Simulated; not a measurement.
# LuAuSn3, PBE: a self-consistent calculation at fixed positions

Program: an electronic-structure code (development build), plane waves with its own PAW datasets. The cell is a known structure type with other elements put in, at an estimated volume. It was generated, and needn't be a real material.

## Input

Lengths are in Å, energies in eV and positions fractional. Keys for the starting density, mixing and convergence are left out.

```yaml
crystal:
  lattice:
    - [0.0, 4.8167, 0.0]
    - [4.8167, 0.0, 0.0]
    - [2.40835, 2.40835, -5.354475]
  atoms:
    - { symbol: Lu, position: [0.0, 0.0, 0.0] }
    - { symbol: Au, position: [0.35808, 0.35808, 0.28384] }
    - { symbol: Sn, position: [0.60039, 0.60039, 0.79922] }
    - { symbol: Sn, position: [0.24971, 0.74971, 0.50058] }
    - { symbol: Sn, position: [0.74971, 0.24971, 0.50058] }
kpoints:
  mp_grid: { grid: [4, 4, 4], shift: [0.0, 0.0, 0.0] }
magnetization:
  spin_polarized: false
scf:
  occupations: { method: gaussian, width: 0.0806 }
  lower_state_search: "off"
hamiltonian:
  pseudopotentials: { kind: paw }
  xc: pbe
basis:
  ecutwfc: 420
```

## Result

- Free energy: -45954.0913 eV per cell, -9190.8183 eV per atom (its zero depends on the PAW datasets)
- Energy extrapolated to zero smearing: -45954.0849 eV per cell
- Valence electrons: 86
- k-points at the start of the run: 13
- Spin: not polarised

Electrons near each atom are the smooth valence density's integral over a sphere (radii in Å: Lu 1.40, Au 1.40, Sn 1.40). The spheres may overlap, only waves up to 11 Å⁻¹ are summed, and the values aren't ionic charges.

| Atom | Electrons |
|---|---|
| Lu 1 | 22.62 |
| Au 2 | 18.07 |
| Sn 3 | 12.43 |
| Sn 4 | 12.38 |
| Sn 5 | 12.38 |

Long-wave Fourier components of the smooth valence density, as its integral over the cell times exp(-iG·r), in electrons:

| h k l | d, Å | Re | Im |
|---|---|---|---|
| 0 0 1 | 5.354 | -1.31 | -4.74 |
| 0 1 0 | 4.393 | 2.34 | -5.44 |
| 0 1 1 | 4.393 | 2.34 | 5.44 |
| 1 0 0 | 4.393 | 2.34 | -5.44 |
| 1 0 1 | 4.393 | 2.34 | 5.44 |
| 1 1 1 | 3.406 | 22.1 | 0.00 |
| 1 -1 0 | 3.406 | 22.1 | 0.00 |
| 1 1 0 | 2.874 | 32.3 | 3.59 |
| 1 1 2 | 2.874 | 32.3 | -3.59 |
| 1 -1 1 | 2.874 | 32.3 | -3.59 |
| 1 -1 -1 | 2.874 | 32.3 | 3.59 |
| 0 1 2 | 2.868 | 29.1 | -2.39 |
| 0 1 -1 | 2.868 | 29.1 | 2.39 |
| 1 0 2 | 2.868 | 29.1 | -2.39 |

This state isn't known to be the ground state.
